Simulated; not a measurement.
# Ni3Ta, a composed functional: a self-consistent calculation at fixed positions

Program: an electronic-structure code (development build), plane waves with its own PAW datasets. The cell is a known structure type with other elements put in, at an estimated volume. It was generated, and needn't be a real material.

## Input

Lengths are in Å, energies in eV and positions fractional. Keys for the starting density, mixing and convergence are left out.

```yaml
crystal:
  lattice:
    - [3.647314, 0.0, 0.0]
    - [0.0, 3.647314, 0.0]
    - [0.0, 0.0, 3.647314]
  atoms:
    - { symbol: Ni, position: [0.0, 0.5, 0.5] }
    - { symbol: Ni, position: [0.5, 0.0, 0.5] }
    - { symbol: Ni, position: [0.5, 0.5, 0.0] }
    - { symbol: Ta, position: [0.0, 0.0, 0.0] }
kpoints:
  mp_grid: { grid: [5, 5, 5], shift: [0.0, 0.0, 0.0] }
magnetization:
  spin_polarized: false
scf:
  occupations: { method: fermi_dirac }
  lower_state_search: "off"
hamiltonian:
  pseudopotentials: { kind: paw }
  xc: { exchange: r2scan, correlation: pbesol }
basis:
  ecutwfc: 500
```

## Result

- Free energy: -27506.3603 eV per cell, -6876.5901 eV per atom (its zero depends on the PAW datasets)
- Energy extrapolated to zero smearing: -27506.2699 eV per cell
- Valence electrons: 67
- k-points at the start of the run: 10
- Spin: not polarised

Electrons near each atom are the smooth valence density's integral over a sphere (radii in Å: Ni 1.38, Ta 1.40). The spheres may overlap, only waves up to 11 Å⁻¹ are summed, and the values aren't ionic charges.

| Atom | Electrons |
|---|---|
| Ni 1 | 18.10 |
| Ni 2 | 18.10 |
| Ni 3 | 18.10 |
| Ta 4 | 11.53 |

Long-wave Fourier components of the smooth valence density, as the integral over the cell of the density times exp(-iG·r), in electrons:

| h k l | d, Å | Re | Im |
|---|---|---|---|
| 0 0 1 | 3.647 | -6.83 | 0.00 |
| 0 1 0 | 3.647 | -6.83 | 0.00 |
| 1 0 0 | 3.647 | -6.83 | 0.00 |
| 0 1 1 | 2.579 | -7.23 | 0.00 |
| 0 1 -1 | 2.579 | -7.23 | 0.00 |
| 1 0 1 | 2.579 | -7.23 | 0.00 |
| 1 0 -1 | 2.579 | -7.23 | 0.00 |
| 1 1 0 | 2.579 | -7.23 | 0.00 |
| 1 -1 0 | 2.579 | -7.23 | 0.00 |
| 1 1 1 | 2.106 | 36.5 | 0.00 |
| 1 1 -1 | 2.106 | 36.5 | 0.00 |
| 1 -1 1 | 2.106 | 36.5 | 0.00 |
| 1 -1 -1 | 2.106 | 36.5 | 0.00 |
| 0 0 2 | 1.824 | 31.7 | 0.00 |

This state isn't known to be the ground state. Spin polarisation was switched off, and a magnetic state may lie much lower.
